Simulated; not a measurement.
# Si2TmC4Nd2, a composed functional: a self-consistent calculation at fixed positions

Program: an electronic-structure code (development build), plane waves with its own PAW datasets. The cell is a stack of two films. It was generated, and needn't be a real material.

## Input

Lengths are in Å, energies in eV and positions fractional. Keys for the starting density, mixing and convergence are left out.

```yaml
crystal:
  lattice:
    - [3.769913, 0.030783, -0.0511]
    - [0.965005, 3.608548, -0.01278]
    - [-0.15195, -0.000282, 11.409416]
  atoms:
    - { symbol: Si, position: [0.448197, 0.08342, 0.086086] }
    - { symbol: Si, position: [0.118921, 0.712317, 0.08178] }
    - { symbol: Tm, position: [0.762507, 0.403995, 0.244471] }
    - { symbol: C, position: [0.81573, 0.75966, 0.570328] }
    - { symbol: C, position: [0.29798, 0.271411, 0.874928] }
    - { symbol: C, position: [0.812854, 0.77243, 0.448111] }
    - { symbol: C, position: [0.32602, 0.280381, 0.755713] }
    - { symbol: Nd, position: [0.300405, 0.274753, 0.524028] }
    - { symbol: Nd, position: [0.767555, 0.776395, 0.813403] }
kpoints:
  mp_grid: { grid: [5, 5, 2], shift: [0.0, 0.5, 0.5] }
magnetization:
  spin_polarized: false
scf:
  occupations: { method: cold, width: 0.0131 }
  lower_state_search: "off"
hamiltonian:
  pseudopotentials: { kind: paw }
  xc:
    exchange: { pbe: { weight: 1.0, kappa: 0.607, mu: 0.1228 } }
    correlation: pbesol
basis:
  ecutwfc: 420
```

## Result

- Free energy: -29478.6793 eV per cell, -3275.4088 eV per atom (its zero depends on the PAW datasets)
- Energy extrapolated to zero smearing: -29478.6792 eV per cell
- Valence electrons: 75
- k-points at the start of the run: 25
- Spin: not polarised

Electrons near each atom are the smooth valence density's integral over a sphere (radii in Å: Si 1.40, Tm 1.40, C 1.06, Nd 1.40). The spheres may overlap, only waves up to 11 Å⁻¹ are summed, and the values aren't ionic charges.

| Atom | Electrons |
|---|---|
| Si 1 | 3.70 |
| Si 2 | 3.68 |
| Tm 3 | 21.00 |
| C 4 | 4.07 |
| C 5 | 4.07 |
| C 6 | 4.00 |
| C 7 | 4.12 |
| Nd 8 | 11.73 |
| Nd 9 | 11.73 |

Long-wave Fourier components of the smooth valence density, as its integral over the cell times exp(-iG·r), in electrons:

| h k l | d, Å | Re | Im |
|---|---|---|---|
| 0 0 1 | 11.406 | -5.06 | -4.80 |
| 0 0 2 | 5.703 | -13.1 | 1.25 |
| 0 0 3 | 3.802 | -21.9 | 14.2 |
| 1 0 0 | 3.633 | -0.51 | 16.1 |
| 0 1 0 | 3.600 | -13.5 | -8.92 |
| 1 0 -1 | 3.488 | -14.3 | 5.39 |
| 1 0 1 | 3.436 | 14.1 | 0.53 |
| 0 1 1 | 3.434 | -9.58 | 17.3 |
| 0 1 -1 | 3.433 | 12.0 | -9.87 |
| 1 0 -2 | 3.101 | 2.56 | -22.5 |
| 0 1 2 | 3.045 | 8.43 | 5.27 |
| 0 1 -2 | 3.044 | 16.4 | 2.99 |
| 1 0 2 | 3.029 | -4.97 | -21.4 |
| 1 1 0 | 2.985 | -13.1 | -2.89 |

This state isn't known to be the ground state.
